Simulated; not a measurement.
# ErH, PBE0: a self-consistent calculation at fixed positions

Program: an electronic-structure code (development build), plane waves with its own PAW datasets. The cell is a known structure type with other elements put in, at an estimated volume. It was generated, and needn't be a real material.

## Input

Lengths are in Å, energies in eV and positions fractional. Keys for the starting density, mixing and convergence are left out.

```yaml
crystal:
  lattice:
    - [0.0, 2.42266, 2.42266]
    - [2.42266, 0.0, 2.42266]
    - [2.42266, 2.42266, 0.0]
  atoms:
    - { symbol: Er, position: [0.0, 0.0, 0.0] }
    - { symbol: H, position: [0.5, 0.5, 0.5] }
kpoints:
  mp_grid: { grid: [4, 4, 4], shift: [0, 0, 0] }
magnetization:
  spin_polarized: false
scf:
  occupations: { method: fermi_dirac }
hamiltonian:
  pseudopotentials: { kind: paw }
  xc: pbe0
basis:
  ecutwfc: 420
```

## Result

The hybrid ran on the mesh above. Its free energy and density were then corrected to a 6×6×6 mesh, by adding the change that a PBE run showed between the two meshes.

- Free energy: -12098.3521 eV per cell, -6049.1760 eV per atom (its zero depends on the PAW datasets)
- Valence electrons: 23
- Spin: not polarised

Electrons near each atom are the smooth valence density's integral over a sphere (radii in Å: Er 1.40, H 0.66). The spheres may overlap, only waves up to 11 Å⁻¹ are summed, and the values aren't ionic charges.

| Atom | Electrons |
|---|---|
| Er 1 | 20.18 |
| H 2 | 0.65 |

Long-wave Fourier components of the smooth valence density, as its integral over the cell times exp(-iG·r), in electrons:

| h k l | d, Å | Re | Im |
|---|---|---|---|
| 0 0 1 | 2.797 | 13.3 | 0.00 |
| 0 1 0 | 2.797 | 13.3 | 0.00 |
| 1 0 0 | 2.797 | 13.3 | 0.00 |
| 1 1 1 | 2.797 | 13.3 | 0.00 |
| 0 1 1 | 2.423 | 13.1 | 0.00 |
| 1 0 1 | 2.423 | 13.1 | 0.00 |
| 1 1 0 | 2.423 | 13.1 | 0.00 |
| 0 1 -1 | 1.713 | 8.84 | 0.00 |
| 1 0 -1 | 1.713 | 8.78 | 0.00 |
| 1 1 2 | 1.713 | 8.78 | 0.00 |
| 1 -1 0 | 1.713 | 8.78 | 0.00 |
| 1 2 1 | 1.713 | 8.78 | 0.00 |
| 2 1 1 | 1.713 | 8.78 | 0.00 |
| 0 1 2 | 1.461 | 6.12 | 0.00 |

A later search on this cell and these settings reached a lower state, so the state above isn't the ground state.
